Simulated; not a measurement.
# K2Cl2F8Cd3V, a composed functional +U: a self-consistent calculation at fixed positions

Program: an electronic-structure code (development build), plane waves with its own PAW datasets. The cell is a stack of two films. It was generated, and needn't be a real material.

## Input

Lengths are in Å, energies in eV and positions fractional. Keys for the starting density, mixing and convergence are left out.

```yaml
crystal:
  lattice:
    - [4.514128, -0.028771, -0.011475]
    - [0.047719, -6.632516, -0.050026]
    - [-0.032432, 0.096122, 12.812001]
  atoms:
    - { symbol: K, position: [0.283822, 0.459129, 0.306809] }
    - { symbol: K, position: [0.310395, 0.289075, 0.667261] }
    - { symbol: Cl, position: [0.425319, 0.106928, 0.447377] }
    - { symbol: Cl, position: [0.333907, 0.659567, 0.058719] }
    - { symbol: F, position: [0.808311, 0.862697, 0.684459] }
    - { symbol: F, position: [0.700437, 0.293601, 0.467654] }
    - { symbol: F, position: [0.08887, 0.970557, 0.610688] }
    - { symbol: F, position: [0.751389, 0.896206, 0.325011] }
    - { symbol: F, position: [0.036709, 0.792921, 0.217035] }
    - { symbol: F, position: [0.677589, 0.484725, 0.103745] }
    - { symbol: F, position: [0.974838, 0.258093, 0.151697] }
    - { symbol: F, position: [0.981843, 0.493019, 0.519072] }
    - { symbol: Cd, position: [0.157486, 0.41989, 0.900806] }
    - { symbol: Cd, position: [0.630481, 0.688069, 0.792627] }
    - { symbol: Cd, position: [0.162986, 0.968748, 0.886551] }
    - { symbol: V, position: [0.690884, 0.15531, 0.812236] }
kpoints:
  mp_grid: { grid: [4, 3, 2], shift: [0.5, 0.0, 0.0] }
magnetization:
  spin_polarized: false
scf:
  occupations: { method: fermi_dirac, width: 0.0531 }
  lower_state_search: "off"
hamiltonian:
  pseudopotentials: { kind: paw }
  xc: { exchange: r2scan, correlation: pbe }
  hubbard:
    projectors: all-electron-ortho-atomic
    sites: [{ species: V, l: d, u_eff: 5.59 }]
basis:
  ecutwfc: 500
```

## Result

- Free energy: -39430.4986 eV per cell, -2464.4062 eV per atom (its zero depends on the PAW datasets)
- Energy extrapolated to zero smearing: -39430.4688 eV per cell
- Valence electrons: 161
- k-points at the start of the run: 12
- Spin: not polarised

Electrons near each atom are the smooth valence density's integral over a sphere (radii in Å: K 1.40, Cl 1.28, F 0.96, Cd 1.40, V 1.40). The spheres may overlap, only waves up to 11 Å⁻¹ are summed, and the values aren't ionic charges.

| Atom | Electrons |
|---|---|
| K 1 | 7.80 |
| K 2 | 7.90 |
| Cl 3 | 6.13 |
| Cl 4 | 6.04 |
| F 5 | 6.69 |
| F 6 | 6.59 |
| F 7 | 6.60 |
| F 8 | 6.43 |
| F 9 | 6.46 |
| F 10 | 6.50 |
| F 11 | 6.52 |
| F 12 | 6.61 |
| Cd 13 | 18.59 |
| Cd 14 | 18.74 |
| Cd 15 | 18.67 |
| V 16 | 11.78 |

Eigenvalues of the Hubbard occupation matrices (for one spin):

- V 16 3d: 0.02 0.02 0.04 0.92 0.97

Long-wave Fourier components of the smooth valence density, as its integral over the cell times exp(-iG·r), in electrons:

| h k l | d, Å | Re | Im |
|---|---|---|---|
| 0 0 1 | 12.811 | 19.0 | 36.3 |
| 0 1 0 | 6.631 | -3.67 | -3.14 |
| 0 0 2 | 6.405 | -16.9 | 29.5 |
| 0 1 -1 | 5.926 | -6.39 | -4.82 |
| 0 1 1 | 5.854 | -10.4 | 18.9 |
| 0 1 -2 | 4.642 | -12.7 | -24.5 |
| 0 1 2 | 4.573 | -7.12 | -12.5 |
| 1 0 0 | 4.514 | 13.7 | -4.72 |
| 0 0 3 | 4.270 | -31.2 | 9.32 |
| 1 0 -1 | 4.264 | 5.51 | -10.8 |
| 1 0 1 | 4.251 | 5.91 | -20.2 |
| 1 1 0 | 3.755 | -3.64 | 1.59 |
| 1 -1 0 | 3.708 | 17.6 | 6.29 |
| 1 0 -2 | 3.698 | -2.03 | -12.2 |

This state isn't known to be the ground state.
